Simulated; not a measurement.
# B5Os3La2, a composed functional: a self-consistent calculation at fixed positions

Program: an electronic-structure code (development build), plane waves with its own PAW datasets. The cell is a known structure type with other elements put in, then strained and with its atoms displaced. It was generated, and needn't be a real material.

## Input

Lengths are in Å, energies in eV and positions fractional. Keys for the starting density, mixing and convergence are left out.

```yaml
crystal:
  lattice:
    - [-0.039743, 4.171794, 0.083832]
    - [0.472084, -1.984426, 5.194552]
    - [6.745476, -2.150884, -0.201185]
  atoms:
    - { symbol: B, position: [0.369776, 0.994098, 0.27291] }
    - { symbol: B, position: [0.112959, 0.021417, 0.706196] }
    - { symbol: B, position: [0.478531, 0.009797, 0.894297] }
    - { symbol: B, position: [0.597591, 0.999107, 0.100926] }
    - { symbol: B, position: [0.681793, 0.494431, 0.5079] }
    - { symbol: Os, position: [0.859611, 0.872256, 0.395159] }
    - { symbol: Os, position: [0.609931, 0.124865, 0.603169] }
    - { symbol: Os, position: [0.006363, 0.999158, 0.008523] }
    - { symbol: La, position: [0.079225, 0.444408, 0.260557] }
    - { symbol: La, position: [0.399921, 0.554081, 0.7458] }
kpoints:
  mp_grid: { grid: [3, 2, 2], shift: [0, 0, 0] }
magnetization:
  spin_polarized: false
scf:
  occupations: { method: fermi_dirac }
hamiltonian:
  pseudopotentials: { kind: paw }
  xc:
    exchange: hjs_pbesol
    correlation: pbesol
    exx: { coeff: 0.26, omega: 0.229 }
basis:
  ecutwfc: 420
```

## Result

The hybrid ran on the mesh above. Its free energy and density were then corrected to a 5×4×3 mesh, by adding the change that a PBEsol run showed between the two meshes.

- Free energy: -47016.5274 eV per cell, -4701.6527 eV per atom (its zero depends on the PAW datasets)
- Valence electrons: 85
- k-points at the start of the run: 8
- Spin: not polarised

Electrons near each atom are the smooth valence density's integral over a sphere (radii in Å: B 1.15, Os 1.40, La 1.40). The spheres may overlap, only waves up to 11 Å⁻¹ are summed, and the values aren't ionic charges.

| Atom | Electrons |
|---|---|
| B 1 | 3.17 |
| B 2 | 3.09 |
| B 3 | 3.74 |
| B 4 | 3.84 |
| B 5 | 3.16 |
| Os 6 | 15.13 |
| Os 7 | 15.16 |
| Os 8 | 15.36 |
| La 9 | 8.29 |
| La 10 | 8.30 |

Long-wave Fourier components of the smooth valence density, as its integral over the cell times exp(-iG·r), in electrons:

| h k l | d, Å | Re | Im |
|---|---|---|---|
| 0 0 1 | 6.713 | -8.83 | -0.75 |
| 0 1 0 | 5.243 | 24.3 | -0.26 |
| 0 1 1 | 4.264 | 10.4 | -0.64 |
| 0 1 -1 | 4.011 | -2.72 | 0.90 |
| 1 0 0 | 3.773 | 5.98 | 9.25 |
| 1 0 -1 | 3.767 | 7.94 | 4.06 |
| 1 -1 -1 | 3.719 | 6.26 | 6.64 |
| 1 -1 0 | 3.635 | 8.02 | 4.58 |
| 0 0 2 | 3.357 | 5.43 | -1.21 |
| 1 -1 -2 | 2.970 | 9.95 | -20.8 |
| 1 0 1 | 2.956 | 9.89 | -23.6 |
| 1 0 -2 | 2.948 | 7.22 | -0.54 |
| 0 1 2 | 2.911 | 4.30 | -1.48 |
| 1 -1 1 | 2.846 | 7.27 | -3.24 |

This state isn't known to be the ground state.
